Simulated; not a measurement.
# Ge2Ir2Nd, PBE: a self-consistent calculation at fixed positions

Program: an electronic-structure code (development build), plane waves with its own PAW datasets. The cell is a known structure type with other elements put in, then strained and with its atoms displaced. It was generated, and needn't be a real material.

## Input

Lengths are in Å, energies in eV and positions fractional. Keys for the starting density, mixing and convergence are left out.

```yaml
crystal:
  lattice:
    - [0.003785, 4.261319, -0.031632]
    - [4.075131, 0.003785, -0.041643]
    - [2.091011, 2.171712, -5.143506]
  atoms:
    - { symbol: Ge, position: [0.366583, 0.409629, 0.228158] }
    - { symbol: Ge, position: [0.6287, 0.596703, 0.756958] }
    - { symbol: Ir, position: [0.716575, 0.241916, 0.527015] }
    - { symbol: Ir, position: [0.291428, 0.813971, 0.514358] }
    - { symbol: Nd, position: [0.984544, 0.014528, 0.034066] }
kpoints:
  mp_grid: { grid: [5, 5, 4], shift: [0.0, 0.0, 0.0] }
magnetization:
  spin_polarized: false
scf:
  occupations: { method: fermi_dirac }
  lower_state_search: "off"
hamiltonian:
  pseudopotentials: { kind: paw }
  xc: pbe
basis:
  ecutwfc: 420
```

## Result

- Free energy: -39792.4952 eV per cell, -7958.4990 eV per atom (its zero depends on the PAW datasets)
- Energy extrapolated to zero smearing: -39792.1986 eV per cell
- Valence electrons: 76
- k-points at the start of the run: 51
- Spin: not polarised

Electrons near each atom are the smooth valence density's integral over a sphere (radii in Å: Ge 1.40, Ir 1.40, Nd 1.40). The spheres may overlap, only waves up to 11 Å⁻¹ are summed, and the values aren't ionic charges.

| Atom | Electrons |
|---|---|
| Ge 1 | 13.43 |
| Ge 2 | 13.77 |
| Ir 3 | 16.26 |
| Ir 4 | 16.19 |
| Nd 5 | 11.58 |

Long-wave Fourier components of the smooth valence density, as its integral over the cell times exp(-iG·r), in electrons:

| h k l | d, Å | Re | Im |
|---|---|---|---|
| 0 0 1 | 5.106 | -15.4 | 1.52 |
| 1 0 1 | 3.954 | -4.05 | -2.84 |
| 1 0 0 | 3.911 | -12.1 | 0.75 |
| 0 1 1 | 3.811 | -9.88 | -1.56 |
| 0 1 0 | 3.758 | -4.38 | -1.36 |
| 1 1 1 | 2.947 | 8.40 | 5.35 |
| 1 -1 0 | 2.942 | 5.46 | -1.10 |
| 1 0 2 | 2.679 | 12.3 | 0.00 |
| 1 0 -1 | 2.640 | 21.8 | 1.76 |
| 0 1 2 | 2.639 | 19.8 | -2.81 |
| 0 1 -1 | 2.587 | 9.12 | 0.30 |
| 1 1 2 | 2.581 | 19.1 | -9.10 |
| 1 -1 -1 | 2.554 | 18.1 | 6.63 |
| 0 0 2 | 2.553 | 3.32 | -8.00 |

This state isn't known to be the ground state.
